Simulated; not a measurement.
# GeCsNa2O2, BLYP: a self-consistent calculation at fixed positions

Program: an electronic-structure code (development build), plane waves with its own PAW datasets. The cell is a known structure type with other elements put in, at an estimated volume. It was generated, and needn't be a real material.

## Input

Lengths are in Å, energies in eV and positions fractional. Keys for the starting density, mixing and convergence are left out.

```yaml
crystal:
  lattice:
    - [0.0, 4.524191, 0.0]
    - [4.524191, 0.0, 0.0]
    - [2.262096, 2.262096, -5.693664]
  atoms:
    - { symbol: Ge, position: [0.0, 0.0, 0.0] }
    - { symbol: Cs, position: [0.581, 0.581, 0.838] }
    - { symbol: Na, position: [0.266, 0.766, 0.468] }
    - { symbol: Na, position: [0.766, 0.266, 0.468] }
    - { symbol: O, position: [0.833, 0.833, 0.334] }
    - { symbol: O, position: [0.159, 0.159, 0.682] }
kpoints:
  mp_grid: { grid: [4, 4, 3], shift: [0.5, 0.5, 0.5] }
magnetization:
  spin_polarized: false
scf:
  occupations: { method: gaussian, width: 0.0202 }
  lower_state_search: "off"
hamiltonian:
  pseudopotentials: { kind: paw }
  xc: blyp
basis:
  ecutwfc: 420
```

## Result

- Free energy: -14111.8584 eV per cell, -2351.9764 eV per atom (its zero depends on the PAW datasets)
- Energy extrapolated to zero smearing: -14111.8576 eV per cell
- Valence electrons: 53
- k-points at the start of the run: 16
- Spin: not polarised

Electrons near each atom are the smooth valence density's integral over a sphere (radii in Å: Ge 1.40, Cs 1.40, Na 1.40, O 0.95). The spheres may overlap, only waves up to 11 Å⁻¹ are summed, and the values aren't ionic charges.

| Atom | Electrons |
|---|---|
| Ge 1 | 13.47 |
| Cs 2 | 6.78 |
| Na 3 | 8.35 |
| Na 4 | 8.35 |
| O 5 | 5.64 |
| O 6 | 5.65 |

Long-wave Fourier components of the smooth valence density, as its integral over the cell times exp(-iG·r), in electrons:

| h k l | d, Å | Re | Im |
|---|---|---|---|
| 0 0 1 | 5.694 | -5.24 | 2.49 |
| 0 1 0 | 4.205 | 12.5 | 2.60 |
| 0 1 1 | 4.205 | 12.5 | -2.60 |
| 1 0 0 | 4.205 | 12.5 | 2.60 |
| 1 0 1 | 4.205 | 12.5 | -2.60 |
| 1 1 1 | 3.199 | 9.16 | 0.00 |
| 1 -1 0 | 3.199 | 9.14 | 0.00 |
| 0 1 2 | 2.908 | 0.43 | -2.14 |
| 0 1 -1 | 2.908 | 0.43 | 2.14 |
| 1 0 2 | 2.908 | 0.43 | -2.14 |
| 1 0 -1 | 2.908 | 0.43 | 2.14 |
| 0 0 2 | 2.847 | 15.4 | 7.96 |
| 1 1 2 | 2.789 | 19.2 | 4.98 |
| 1 1 0 | 2.789 | 19.2 | -4.98 |

This state isn't known to be the ground state.
